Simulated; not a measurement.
# Ta2O8Sc2, a composed functional: a self-consistent calculation at fixed positions

Program: an electronic-structure code (development build), plane waves with its own PAW datasets. The cell is a known structure type with other elements put in, at an estimated volume. It was generated, and needn't be a real material.

## Input

Lengths are in Å, energies in eV and positions fractional. Keys for the starting density, mixing and convergence are left out.

```yaml
crystal:
  lattice:
    - [5.21597, 0.0, 0.0]
    - [0.0, 5.366006, 0.0]
    - [-0.576571, 0.0, 4.998466]
  atoms:
    - { symbol: Ta, position: [0.25, 0.3069, 0.0] }
    - { symbol: Ta, position: [0.75, 0.6931, 0.0] }
    - { symbol: O, position: [0.4965, 0.4348, 0.2688] }
    - { symbol: O, position: [0.0035, 0.4348, 0.7312] }
    - { symbol: O, position: [0.5035, 0.5652, 0.7312] }
    - { symbol: O, position: [0.9965, 0.5652, 0.2688] }
    - { symbol: O, position: [0.0997, 0.0868, 0.2534] }
    - { symbol: O, position: [0.4003, 0.0868, 0.7466] }
    - { symbol: O, position: [0.9003, 0.9132, 0.7466] }
    - { symbol: O, position: [0.5997, 0.9132, 0.2534] }
    - { symbol: Sc, position: [0.25, 0.7656, 0.5] }
    - { symbol: Sc, position: [0.75, 0.2344, 0.5] }
kpoints:
  mp_grid: { grid: [4, 4, 4], shift: [0.0, 0.0, 0.5] }
magnetization:
  spin_polarized: false
scf:
  occupations: { method: gaussian, width: 0.0601 }
  lower_state_search: "off"
hamiltonian:
  pseudopotentials: { kind: paw }
  xc: { exchange: b88, correlation: lyp }
total_charge: 1
basis:
  ecutwfc: 420
```

## Result

- Free energy: -28777.1765 eV per cell, -2398.0980 eV per atom (its zero depends on the PAW datasets)
- Energy extrapolated to zero smearing: -28777.1713 eV per cell
- Valence electrons: 95
- k-points at the start of the run: 24
- Spin: not polarised

Electrons near each atom are the smooth valence density's integral over a sphere (radii in Å: Ta 1.40, O 0.95, Sc 1.40). The spheres may overlap, only waves up to 11 Å⁻¹ are summed, and the values aren't ionic charges.

| Atom | Electrons |
|---|---|
| Ta 1 | 11.75 |
| Ta 2 | 11.75 |
| O 3 | 5.82 |
| O 4 | 5.82 |
| O 5 | 5.82 |
| O 6 | 5.82 |
| O 7 | 5.64 |
| O 8 | 5.64 |
| O 9 | 5.64 |
| O 10 | 5.64 |
| Sc 11 | 9.78 |
| Sc 12 | 9.78 |

Long-wave Fourier components of the smooth valence density, as its integral over the cell times exp(-iG·r), in electrons:

| h k l | d, Å | Re | Im |
|---|---|---|---|
| 0 1 0 | 5.366 | -6.53 | 0.00 |
| 0 0 1 | 4.998 | -1.03 | 0.00 |
| 1 1 0 | 3.727 | -6.62 | 0.00 |
| 1 -1 0 | 3.727 | 6.62 | 0.00 |
| 0 1 1 | 3.658 | -4.98 | 0.00 |
| 0 1 -1 | 3.658 | -4.98 | 0.00 |
| 1 1 -1 | 3.114 | -24.8 | 0.00 |
| 1 -1 -1 | 3.114 | 24.8 | 0.00 |
| 1 1 1 | 2.877 | -23.7 | 0.00 |
| 1 -1 1 | 2.877 | 23.7 | 0.00 |
| 0 2 0 | 2.683 | -0.58 | 0.00 |
| 2 0 0 | 2.591 | -0.41 | 0.00 |
| 0 0 2 | 2.499 | -10.3 | 0.00 |
| 2 0 -1 | 2.416 | 12.4 | 0.00 |

This state isn't known to be the ground state.
